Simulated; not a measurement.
# Hg2Ca2Ir2, PBE: a self-consistent calculation at fixed positions

Program: an electronic-structure code (development build), plane waves with its own PAW datasets. The cell is a known structure type with other elements put in, at an estimated volume. It was generated, and needn't be a real material.

## Input

Lengths are in Å, energies in eV and positions fractional. Keys for the starting density, mixing and convergence are left out.

```yaml
crystal:
  lattice:
    - [4.53497155, 0.0, 0.0]
    - [-2.26748578, 3.92740174, 0.0]
    - [0.0, 0.0, 6.80569125]
  atoms:
    - { symbol: Hg, position: [0.3333, 0.6667, 0.25] }
    - { symbol: Hg, position: [0.6666, 0.3333, 0.75] }
    - { symbol: Ca, position: [0.0, 0.0, 0.0] }
    - { symbol: Ca, position: [0.0, 0.0, 0.5] }
    - { symbol: Ir, position: [0.3333, 0.6667, 0.75], spin: 1, spin_axis: [-0.94598, -0.09636, -0.30959] }
    - { symbol: Ir, position: [0.6666, 0.3333, 0.25], spin: 1, spin_axis: [-0.09274, 0.98909, 0.11443] }
kpoints:
  mp_grid: { grid: [5, 5, 3], shift: [0.0, 0.0, 0.0] }
magnetization:
  noncollinear: true
  spin_orbit: false
scf:
  occupations: { method: fermi_dirac }
hamiltonian:
  pseudopotentials: { kind: paw }
  xc: pbe
basis:
  ecutwfc: 420
```

## Result

- Free energy: -55131.2618 eV per cell, -9188.5436 eV per atom (its zero depends on the PAW datasets)
- Energy extrapolated to zero smearing: -55131.2065 eV per cell
- Valence electrons: 94
- k-points at the start of the run: 18
- Spin: spinor wavefunctions, with every site's spin moment under 0.01 μB

Electrons near each atom are the smooth valence density's integral over a sphere (radii in Å: Hg 1.40, Ca 1.40, Ir 1.40). The spheres may overlap, only waves up to 11 Å⁻¹ are summed, and the values aren't ionic charges.

| Atom | Electrons |
|---|---|
| Hg 1 | 18.85 |
| Hg 2 | 18.85 |
| Ca 3 | 8.58 |
| Ca 4 | 8.58 |
| Ir 5 | 15.99 |
| Ir 6 | 15.99 |

Long-wave Fourier components of the smooth valence density, as its integral over the cell times exp(-iG·r), in electrons:

| h k l | d, Å | Re | Im |
|---|---|---|---|
| 0 1 0 | 3.927 | -13.7 | 0.00 |
| 1 0 0 | 3.927 | -13.7 | -0.01 |
| 1 -1 0 | 3.927 | -13.7 | -0.01 |
| 0 0 2 | 3.403 | -37.3 | 0.00 |
| 0 1 1 | 3.402 | 4.37 | 0.00 |
| 0 1 -1 | 3.402 | -4.37 | 0.00 |
| 1 0 1 | 3.402 | -4.37 | 0.00 |
| 1 0 -1 | 3.402 | 4.37 | 0.00 |
| 1 -1 1 | 3.402 | 4.37 | 0.00 |
| 1 -1 -1 | 3.402 | -4.37 | 0.00 |
| 0 1 2 | 2.572 | 28.9 | 0.00 |
| 0 1 -2 | 2.572 | 28.9 | 0.00 |
| 1 0 2 | 2.572 | 28.9 | 0.01 |
| 1 0 -2 | 2.572 | 28.9 | 0.01 |

This state isn't known to be the ground state.
